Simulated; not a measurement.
# Co6Sc5B2, r2SCAN: a self-consistent calculation at fixed positions

Program: an electronic-structure code (development build), plane waves with its own PAW datasets. The cell is a known structure type with other elements put in, at an estimated volume. It was generated, and needn't be a real material.

## Input

Lengths are in Å, energies in eV and positions fractional. Keys for the starting density, mixing and convergence are left out.

```yaml
crystal:
  lattice:
    - [6.001948, 0.0, 0.0]
    - [-3.000974, 5.197841, 0.0]
    - [0.0, 0.0, 5.093144]
  atoms:
    - { symbol: Co, position: [0.2551, 0.0, 0.2545] }
    - { symbol: Co, position: [0.7449, 0.7449, 0.7455] }
    - { symbol: Co, position: [0.0, 0.2551, 0.2545] }
    - { symbol: Co, position: [0.2551, 0.0, 0.7455] }
    - { symbol: Co, position: [0.7449, 0.7449, 0.2545] }
    - { symbol: Co, position: [0.0, 0.2551, 0.7455] }
    - { symbol: Sc, position: [0.3333, 0.6667, 0.5] }
    - { symbol: Sc, position: [0.6667, 0.3333, 0.5] }
    - { symbol: Sc, position: [0.0, 0.5968, 0.0] }
    - { symbol: Sc, position: [0.5968, 0.0, 0.0] }
    - { symbol: Sc, position: [0.4032, 0.4032, 0.0] }
    - { symbol: B, position: [0.0, 0.0, 0.0] }
    - { symbol: B, position: [0.0, 0.0, 0.5] }
kpoints:
  mp_grid: { grid: [4, 4, 4], shift: [0.0, 0.0, 0.5] }
magnetization:
  spin_polarized: false
scf:
  occupations: { method: fermi_dirac }
  lower_state_search: "off"
hamiltonian:
  pseudopotentials: { kind: paw }
  xc: r2scan
basis:
  ecutwfc: 500
```

## Result

- Free energy: -41806.0733 eV per cell, -3215.8518 eV per atom (its zero depends on the PAW datasets)
- Energy extrapolated to zero smearing: -41805.9590 eV per cell
- Valence electrons: 163
- k-points at the start of the run: 14
- Spin: not polarised

Electrons near each atom are the smooth valence density's integral over a sphere (radii in Å: Co 1.39, Sc 1.40, B 1.15). The spheres may overlap, only waves up to 11 Å⁻¹ are summed, and the values aren't ionic charges.

| Atom | Electrons |
|---|---|
| Co 1 | 17.51 |
| Co 2 | 17.51 |
| Co 3 | 17.51 |
| Co 4 | 17.51 |
| Co 5 | 17.51 |
| Co 6 | 17.51 |
| Sc 7 | 9.85 |
| Sc 8 | 9.85 |
| Sc 9 | 10.22 |
| Sc 10 | 10.22 |
| Sc 11 | 10.22 |
| B 12 | 3.44 |
| B 13 | 3.33 |

Long-wave Fourier components of the smooth valence density, as its integral over the cell times exp(-iG·r), in electrons:

| h k l | d, Å | Re | Im |
|---|---|---|---|
| 0 1 0 | 5.198 | 18.7 | 0.00 |
| 1 0 0 | 5.198 | 18.7 | 0.00 |
| 1 -1 0 | 5.198 | 18.6 | 0.00 |
| 0 0 1 | 5.093 | 6.35 | 0.00 |
| 0 1 1 | 3.638 | 1.95 | 0.00 |
| 0 1 -1 | 3.638 | 1.95 | 0.00 |
| 1 0 1 | 3.638 | 1.95 | 0.00 |
| 1 0 -1 | 3.638 | 1.95 | 0.00 |
| 1 -1 1 | 3.638 | 1.96 | 0.00 |
| 1 -1 -1 | 3.638 | 1.96 | 0.00 |
| 1 1 0 | 3.001 | -19.8 | -39.3 |
| 1 -2 0 | 3.001 | -19.8 | -39.3 |
| 2 -1 0 | 3.001 | -19.8 | 39.3 |
| 0 2 0 | 2.599 | -17.2 | 0.00 |

This state isn't known to be the ground state.
